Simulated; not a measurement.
# Si2Ge4Pr4, r2SCAN: a self-consistent calculation at fixed positions

Program: an electronic-structure code (development build), plane waves with its own PAW datasets. The cell is a known structure type with other elements put in, then strained and with its atoms displaced. It was generated, and needn't be a real material.

## Input

Lengths are in Å, energies in eV and positions fractional. Keys for the starting density, mixing and convergence are left out.

```yaml
crystal:
  lattice:
    - [7.34015, 0.019326, -0.005299]
    - [0.019326, 7.335895, 0.011507]
    - [-0.003058, 0.006641, 4.247024]
  atoms:
    - { symbol: Si, position: [0.990146, 0.994507, 0.949797] }
    - { symbol: Si, position: [0.529321, 0.498001, 0.988245] }
    - { symbol: Ge, position: [0.375446, 0.928569, 0.971902] }
    - { symbol: Ge, position: [0.093094, 0.402515, 0.95982] }
    - { symbol: Ge, position: [0.659551, 0.103331, 0.936295] }
    - { symbol: Ge, position: [0.887072, 0.580638, 0.998386] }
    - { symbol: Pr, position: [0.188993, 0.682324, 0.515444] }
    - { symbol: Pr, position: [0.353339, 0.249572, 0.508963] }
    - { symbol: Pr, position: [0.792863, 0.333023, 0.489972] }
    - { symbol: Pr, position: [0.697627, 0.801646, 0.553151] }
kpoints:
  mp_grid: { grid: [3, 3, 4], shift: [0.0, 0.5, 0.5] }
magnetization:
  spin_polarized: false
scf:
  occupations: { method: fermi_dirac }
  lower_state_search: standard
hamiltonian:
  pseudopotentials: { kind: paw }
  xc: r2scan
basis:
  ecutwfc: 500
```

## Result

- Free energy: -46282.8974 eV per cell, -4628.2897 eV per atom (its zero depends on the PAW datasets)
- Energy extrapolated to zero smearing: -46282.3020 eV per cell
- Valence electrons: 116
- k-points at the start of the run: 18
- Spin: not polarised

Electrons near each atom are the smooth valence density's integral over a sphere (radii in Å: Si 1.40, Ge 1.40, Pr 1.40). The spheres may overlap, only waves up to 11 Å⁻¹ are summed, and the values aren't ionic charges.

| Atom | Electrons |
|---|---|
| Si 1 | 3.00 |
| Si 2 | 3.16 |
| Ge 3 | 13.03 |
| Ge 4 | 13.57 |
| Ge 5 | 13.28 |
| Ge 6 | 13.68 |
| Pr 7 | 10.44 |
| Pr 8 | 10.46 |
| Pr 9 | 10.58 |
| Pr 10 | 10.47 |

Long-wave Fourier components of the smooth valence density, as its integral over the cell times exp(-iG·r), in electrons:

| h k l | d, Å | Re | Im |
|---|---|---|---|
| 1 0 0 | 7.340 | 1.37 | 5.99 |
| 0 1 0 | 7.336 | -6.46 | -3.43 |
| 1 1 0 | 5.202 | -25.8 | 3.44 |
| 1 -1 0 | 5.175 | -29.9 | -2.29 |
| 0 0 1 | 4.247 | 16.2 | 13.8 |
| 0 1 1 | 3.680 | 4.01 | 2.14 |
| 1 0 -1 | 3.678 | 7.58 | 3.27 |
| 1 0 1 | 3.674 | 4.18 | -0.27 |
| 0 1 -1 | 3.671 | 3.36 | -5.48 |
| 2 0 0 | 3.670 | -14.1 | 2.55 |
| 0 2 0 | 3.668 | 1.40 | 4.41 |
| 1 1 1 | 3.292 | -20.9 | -11.0 |
| 2 1 0 | 3.289 | -9.04 | -0.98 |
| 1 -1 -1 | 3.288 | -16.0 | 5.12 |

This state isn't known to be the ground state.
